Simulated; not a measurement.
# Pb4Mg4Ba2, PBE: a self-consistent calculation at fixed positions

Program: an electronic-structure code (development build), plane waves with its own PAW datasets. The cell matches entry 7222660 of the Crystallography Open Database, at 0.991 times its volume per atom.

## Input

Lengths are in Å, energies in eV and positions fractional. Keys for the starting density, mixing and convergence are left out.

```yaml
crystal:
  lattice:
    - [4.985245, 0.0, 0.0]
    - [0.0, 4.985245, 0.0]
    - [0.0, 0.0, 12.074263]
  atoms:
    - { symbol: Pb, position: [0.0, 0.5, 0.867] }
    - { symbol: Pb, position: [0.5, 0.0, 0.133] }
    - { symbol: Mg, position: [0.0, 0.0, 0.0] }
    - { symbol: Mg, position: [0.5, 0.5, 0.0] }
    - { symbol: Mg, position: [0.0, 0.5, 0.631] }
    - { symbol: Mg, position: [0.5, 0.0, 0.369] }
    - { symbol: Ba, position: [0.0, 0.5, 0.253] }
    - { symbol: Ba, position: [0.5, 0.0, 0.747] }
    - { symbol: Pb, position: [0.0, 0.0, 0.5] }
    - { symbol: Pb, position: [0.5, 0.5, 0.5] }
kpoints:
  mp_grid: { grid: [4, 4, 2], shift: [0.0, 0.0, 0.0] }
magnetization:
  spin_polarized: false
scf:
  occupations: { method: fermi_dirac }
  lower_state_search: "off"
hamiltonian:
  pseudopotentials: { kind: paw }
  xc: pbe
basis:
  ecutwfc: 420
```

## Result

- Free energy: -67223.7840 eV per cell, -6722.3784 eV per atom (its zero depends on the PAW datasets)
- Energy extrapolated to zero smearing: -67223.7431 eV per cell
- Valence electrons: 116
- k-points at the start of the run: 12
- Spin: not polarised

Electrons near each atom are the smooth valence density's integral over a sphere (radii in Å: Pb 1.40, Mg 1.40, Ba 1.40). The spheres may overlap, only waves up to 11 Å⁻¹ are summed, and the values aren't ionic charges.

| Atom | Electrons |
|---|---|
| Pb 1 | 12.19 |
| Pb 2 | 12.19 |
| Mg 3 | 8.87 |
| Mg 4 | 8.87 |
| Mg 5 | 8.97 |
| Mg 6 | 8.97 |
| Ba 7 | 7.35 |
| Ba 8 | 7.35 |
| Pb 9 | 12.13 |
| Pb 10 | 12.13 |

Long-wave Fourier components of the smooth valence density, as its integral over the cell times exp(-iG·r), in electrons:

| h k l | d, Å | Re | Im |
|---|---|---|---|
| 0 0 1 | 12.074 | -2.96 | 0.00 |
| 0 0 2 | 6.037 | 23.0 | 0.00 |
| 0 1 1 | 4.608 | 0.00 | -15.9 |
| 0 1 -1 | 4.608 | 0.00 | 15.9 |
| 1 0 1 | 4.608 | 0.00 | 15.9 |
| 1 0 -1 | 4.608 | 0.00 | -15.9 |
| 0 0 3 | 4.025 | -5.96 | 0.00 |
| 0 1 2 | 3.844 | 0.00 | -3.51 |
| 0 1 -2 | 3.844 | 0.00 | 3.51 |
| 1 0 2 | 3.844 | 0.00 | 3.51 |
| 1 0 -2 | 3.844 | 0.00 | -3.51 |
| 1 1 0 | 3.525 | -8.72 | 0.00 |
| 1 -1 0 | 3.525 | -8.72 | 0.00 |
| 1 1 1 | 3.384 | -3.07 | 0.00 |

This state isn't known to be the ground state.
